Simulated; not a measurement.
# B2Na2P4Sm4, a composed functional: a self-consistent calculation at fixed positions

Program: an electronic-structure code (development build), plane waves with its own PAW datasets. The cell is a known structure type with other elements put in, then strained and with its atoms displaced. It was generated, and needn't be a real material.

## Input

Lengths are in Å, energies in eV and positions fractional. Keys for the starting density, mixing and convergence are left out.

```yaml
crystal:
  lattice:
    - [0.007281, 4.714851, 0.0013]
    - [5.868773, -2.348285, 0.008161]
    - [-0.070534, 2.354638, -9.726398]
  atoms:
    - { symbol: B, position: [0.514099, 0.00584, 0.986906] }
    - { symbol: Na, position: [0.303632, 0.457268, 0.875035] }
    - { symbol: Na, position: [0.690864, 0.543153, 0.139095] }
    - { symbol: P, position: [0.444507, 0.295711, 0.378499] }
    - { symbol: P, position: [0.533221, 0.714298, 0.63087] }
    - { symbol: Sm, position: [0.022846, 0.8635, 0.817391] }
    - { symbol: Sm, position: [0.967576, 0.151469, 0.178373] }
    - { symbol: B, position: [0.510656, 0.512558, 0.500453] }
    - { symbol: P, position: [0.359466, 0.76126, 0.085714] }
    - { symbol: P, position: [0.652041, 0.235144, 0.908548] }
    - { symbol: Sm, position: [0.180331, 0.757318, 0.404931] }
    - { symbol: Sm, position: [0.828456, 0.224529, 0.594928] }
kpoints:
  mp_grid: { grid: [4, 3, 2], shift: [0.5, 0.0, 0.0] }
magnetization:
  spin_polarized: false
scf:
  occupations: { method: fermi_dirac }
  lower_state_search: "off"
hamiltonian:
  pseudopotentials: { kind: paw }
  xc: { exchange: slater, correlation: vwn5 }
basis:
  ecutwfc: 420
```

## Result

- Free energy: -38320.9264 eV per cell, -3193.4105 eV per atom (its zero depends on the PAW datasets)
- Energy extrapolated to zero smearing: -38319.2417 eV per cell
- Valence electrons: 108
- k-points at the start of the run: 12
- Spin: not polarised

Electrons near each atom are the smooth valence density's integral over a sphere (radii in Å: B 1.15, Na 1.40, P 1.39, Sm 1.40). The spheres may overlap, only waves up to 11 Å⁻¹ are summed, and the values aren't ionic charges.

| Atom | Electrons |
|---|---|
| B 1 | 3.58 |
| Na 2 | 8.51 |
| Na 3 | 8.49 |
| P 4 | 4.78 |
| P 5 | 4.81 |
| Sm 6 | 13.69 |
| Sm 7 | 13.68 |
| B 8 | 3.31 |
| P 9 | 4.80 |
| P 10 | 5.07 |
| Sm 11 | 13.67 |
| Sm 12 | 13.68 |

Long-wave Fourier components of the smooth valence density, as its integral over the cell times exp(-iG·r), in electrons:

| h k l | d, Å | Re | Im |
|---|---|---|---|
| 0 0 1 | 9.727 | 0.90 | 0.21 |
| 0 1 0 | 5.872 | 2.19 | -0.39 |
| 0 1 -1 | 5.048 | 2.30 | -3.39 |
| 0 1 1 | 5.007 | -1.34 | 1.66 |
| 0 0 2 | 4.864 | -0.54 | 0.20 |
| 1 0 0 | 4.277 | 13.5 | 0.36 |
| 1 0 1 | 4.270 | -2.73 | 1.02 |
| 1 -1 1 | 4.267 | 15.6 | 0.95 |
| 1 -1 0 | 4.262 | -1.60 | 3.36 |
| 0 1 -2 | 3.763 | 12.0 | 0.34 |
| 0 1 2 | 3.729 | -24.1 | -0.94 |
| 1 0 -1 | 3.636 | -1.51 | -0.12 |
| 1 -1 2 | 3.629 | 3.91 | 1.30 |
| 1 0 2 | 3.623 | 16.7 | -2.09 |

This state isn't known to be the ground state.
